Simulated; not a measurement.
# O6CaK2W, PBE: a self-consistent calculation at fixed positions

Program: an electronic-structure code (development build), plane waves with its own PAW datasets. The cell is a slab in vacuum. It was generated, and needn't be a real material.

## Input

Lengths are in Å, energies in eV and positions fractional. Keys for the starting density, mixing and convergence are left out.

```yaml
crystal:
  lattice:
    - [5.893035, 0.0, 0.0]
    - [2.99049, 5.109274, 0.0]
    - [0.0, 0.0, 15.754903]
  atoms:
    - { symbol: O, position: [0.085286, 0.141758, 0.115428] }
    - { symbol: O, position: [0.60743, 0.116473, 0.096927] }
    - { symbol: O, position: [0.517285, 0.441794, 0.25517] }
    - { symbol: O, position: [0.988357, 0.478231, 0.272273] }
    - { symbol: Ca, position: [0.306054, 0.298869, 0.185982] }
    - { symbol: K, position: [0.968594, 0.962409, 0.263056] }
    - { symbol: K, position: [0.638168, 0.620863, 0.109389] }
    - { symbol: W, position: [0.961092, 0.962708, 0.033305] }
    - { symbol: O, position: [0.11324, 0.668521, 0.099998] }
    - { symbol: O, position: [0.487136, 0.925412, 0.262109] }
kpoints:
  mp_grid: { grid: [4, 4, 1], shift: [0.5, 0.5, 0.0] }
magnetization:
  spin_polarized: false
scf:
  occupations: { method: fermi_dirac }
  lower_state_search: "off"
hamiltonian:
  pseudopotentials: { kind: paw }
  xc: pbe
basis:
  ecutwfc: 420
```

## Result

- Free energy: -18672.6986 eV per cell, -1867.2699 eV per atom (its zero depends on the PAW datasets)
- Energy extrapolated to zero smearing: -18672.4531 eV per cell
- Valence electrons: 78
- k-points at the start of the run: 8
- Spin: not polarised

Electrons near each atom are the smooth valence density's integral over a sphere (radii in Å: O 0.95, Ca 1.40, K 1.40, W 1.40). The spheres may overlap, only waves up to 11 Å⁻¹ are summed, and the values aren't ionic charges.

| Atom | Electrons |
|---|---|
| O 1 | 5.53 |
| O 2 | 5.53 |
| O 3 | 5.33 |
| O 4 | 5.31 |
| Ca 5 | 9.05 |
| K 6 | 7.83 |
| K 7 | 7.86 |
| W 8 | 12.47 |
| O 9 | 5.63 |
| O 10 | 5.28 |

Long-wave Fourier components of the smooth valence density, as its integral over the cell times exp(-iG·r), in electrons:

| h k l | d, Å | Re | Im |
|---|---|---|---|
| 0 0 1 | 15.755 | 35.5 | -54.8 |
| 0 0 2 | 7.878 | -14.1 | -31.8 |
| 0 0 3 | 5.252 | -2.62 | -2.19 |
| 1 1 0 | 5.124 | 5.41 | 8.38 |
| 0 1 0 | 5.109 | 8.87 | -1.95 |
| 1 0 0 | 5.086 | 8.98 | -0.48 |
| 1 1 1 | 4.873 | 11.3 | 7.79 |
| 1 1 -1 | 4.873 | 3.68 | 4.39 |
| 0 1 1 | 4.860 | 5.00 | -0.22 |
| 0 1 -1 | 4.860 | 12.9 | 1.47 |
| 1 0 1 | 4.840 | 5.27 | 0.17 |
| 1 0 -1 | 4.840 | 10.8 | 2.39 |
| 1 1 2 | 4.295 | 13.6 | 1.52 |
| 1 1 -2 | 4.295 | 6.75 | 3.12 |

This state isn't known to be the ground state.
